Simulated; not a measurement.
# NaF3V2, a composed functional: a self-consistent calculation at fixed positions

Program: an electronic-structure code (development build), plane waves with its own PAW datasets. The cell is a known structure type with other elements put in, at an estimated volume. It was generated, and needn't be a real material.

## Input

Lengths are in Å, energies in eV and positions fractional. Keys for the starting density, mixing and convergence are left out.

```yaml
crystal:
  lattice:
    - [3.1931615, 0.0, 0.0]
    - [-1.59658075, 2.76535969, 0.0]
    - [0.0, 0.0, 8.15110336]
  atoms:
    - { symbol: Na, position: [0.0, 0.0, 0.5] }
    - { symbol: F, position: [0.33333, 0.66667, 0.665] }
    - { symbol: F, position: [0.66667, 0.33333, 0.335] }
    - { symbol: F, position: [0.0, 0.0, 0.0] }
    - { symbol: V, position: [0.33333, 0.66667, 0.1647] }
    - { symbol: V, position: [0.66667, 0.33333, 0.8353] }
kpoints:
  mp_grid: { grid: [6, 6, 3], shift: [0.0, 0.0, 0.0] }
magnetization:
  spin_polarized: false
scf:
  occupations: { method: fermi_dirac }
  lower_state_search: "off"
hamiltonian:
  pseudopotentials: { kind: paw }
  xc:
    exchange: { pbe: { weight: 1.0, kappa: 0.975, mu: 0.2013 } }
    correlation: pbe
basis:
  ecutwfc: 420
```

## Result

- Free energy: -9720.8226 eV per cell, -1620.1371 eV per atom (its zero depends on the PAW datasets)
- Energy extrapolated to zero smearing: -9720.7010 eV per cell
- Valence electrons: 56
- k-points at the start of the run: 17
- Spin: not polarised

Electrons near each atom are the smooth valence density's integral over a sphere (radii in Å: Na 1.40, F 0.96, V 1.40). The spheres may overlap, only waves up to 11 Å⁻¹ are summed, and the values aren't ionic charges.

| Atom | Electrons |
|---|---|
| Na 1 | 8.54 |
| F 2 | 6.71 |
| F 3 | 6.71 |
| F 4 | 6.72 |
| V 5 | 11.90 |
| V 6 | 11.90 |

Long-wave Fourier components of the smooth valence density, as its integral over the cell times exp(-iG·r), in electrons:

| h k l | d, Å | Re | Im |
|---|---|---|---|
| 0 0 1 | 8.151 | 3.76 | 0.00 |
| 0 0 2 | 4.076 | -1.95 | 0.00 |
| 0 1 0 | 2.765 | -1.46 | 0.00 |
| 1 0 0 | 2.765 | -1.46 | 0.00 |
| 1 -1 0 | 2.765 | -1.46 | 0.00 |
| 0 0 3 | 2.717 | -6.67 | 0.00 |
| 0 1 1 | 2.619 | 1.07 | 0.00 |
| 0 1 -1 | 2.619 | -6.31 | 0.00 |
| 1 0 1 | 2.619 | -6.31 | 0.00 |
| 1 0 -1 | 2.619 | 1.07 | 0.00 |
| 1 -1 1 | 2.619 | 1.07 | 0.00 |
| 1 -1 -1 | 2.619 | -6.31 | 0.00 |
| 0 1 2 | 2.288 | 32.6 | 0.00 |
| 0 1 -2 | 2.288 | -1.44 | 0.00 |

This state isn't known to be the ground state.
